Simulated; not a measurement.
# SeCs2Cl6, r2SCAN: a self-consistent calculation at fixed positions

Program: an electronic-structure code (development build), plane waves with its own PAW datasets. The cell is a known structure type with other elements put in, at an estimated volume. It was generated, and needn't be a real material.

## Input

Lengths are in Å, energies in eV and positions fractional. Keys for the starting density, mixing and convergence are left out.

```yaml
crystal:
  lattice:
    - [0.0, 4.990399, 4.990399]
    - [4.990399, 0.0, 4.990399]
    - [4.990399, 4.990399, 0.0]
  atoms:
    - { symbol: Se, position: [0.0, 0.0, 0.0] }
    - { symbol: Cs, position: [0.25, 0.25, 0.25] }
    - { symbol: Cs, position: [0.75, 0.75, 0.75] }
    - { symbol: Cl, position: [0.76, 0.24, 0.24] }
    - { symbol: Cl, position: [0.24, 0.76, 0.24] }
    - { symbol: Cl, position: [0.24, 0.76, 0.76] }
    - { symbol: Cl, position: [0.76, 0.24, 0.76] }
    - { symbol: Cl, position: [0.24, 0.24, 0.76] }
    - { symbol: Cl, position: [0.76, 0.76, 0.24] }
kpoints:
  mp_grid: { grid: [3, 3, 3], shift: [0.0, 0.0, 0.0] }
magnetization:
  spin_polarized: false
scf:
  occupations: { method: fermi_dirac }
  lower_state_search: "off"
hamiltonian:
  pseudopotentials: { kind: paw }
  xc: r2scan
basis:
  ecutwfc: 500
```

## Result

- Free energy: -23363.1586 eV per cell, -2595.9065 eV per atom (its zero depends on the PAW datasets)
- Energy extrapolated to zero smearing: -23363.1586 eV per cell
- Valence electrons: 76
- k-points at the start of the run: 4
- Spin: not polarised

Electrons near each atom are the smooth valence density's integral over a sphere (radii in Å: Se 1.40, Cs 1.40, Cl 1.28). The spheres may overlap, only waves up to 11 Å⁻¹ are summed, and the values aren't ionic charges.

| Atom | Electrons |
|---|---|
| Se 1 | 14.88 |
| Cs 2 | 6.71 |
| Cs 3 | 6.71 |
| Cl 4 | 6.21 |
| Cl 5 | 6.21 |
| Cl 6 | 6.21 |
| Cl 7 | 6.21 |
| Cl 8 | 6.21 |
| Cl 9 | 6.21 |

Long-wave Fourier components of the smooth valence density, as its integral over the cell times exp(-iG·r), in electrons:

| h k l | d, Å | Re | Im |
|---|---|---|---|
| 0 0 1 | 5.762 | 16.1 | 0.00 |
| 0 1 0 | 5.762 | 16.1 | 0.00 |
| 1 0 0 | 5.762 | 16.1 | 0.00 |
| 1 1 1 | 5.762 | 16.1 | 0.00 |
| 0 1 1 | 4.990 | 12.7 | 0.00 |
| 1 0 1 | 4.990 | 12.7 | 0.00 |
| 1 1 0 | 4.990 | 12.7 | 0.00 |
| 0 1 -1 | 3.529 | 11.0 | 0.00 |
| 1 0 -1 | 3.529 | 11.0 | 0.00 |
| 1 1 2 | 3.529 | 11.0 | 0.00 |
| 1 2 1 | 3.529 | 11.0 | 0.00 |
| 1 -1 0 | 3.529 | 11.0 | 0.00 |
| 2 1 1 | 3.529 | 11.0 | 0.00 |
| 0 1 2 | 3.009 | 10.2 | 0.00 |

This state isn't known to be the ground state.
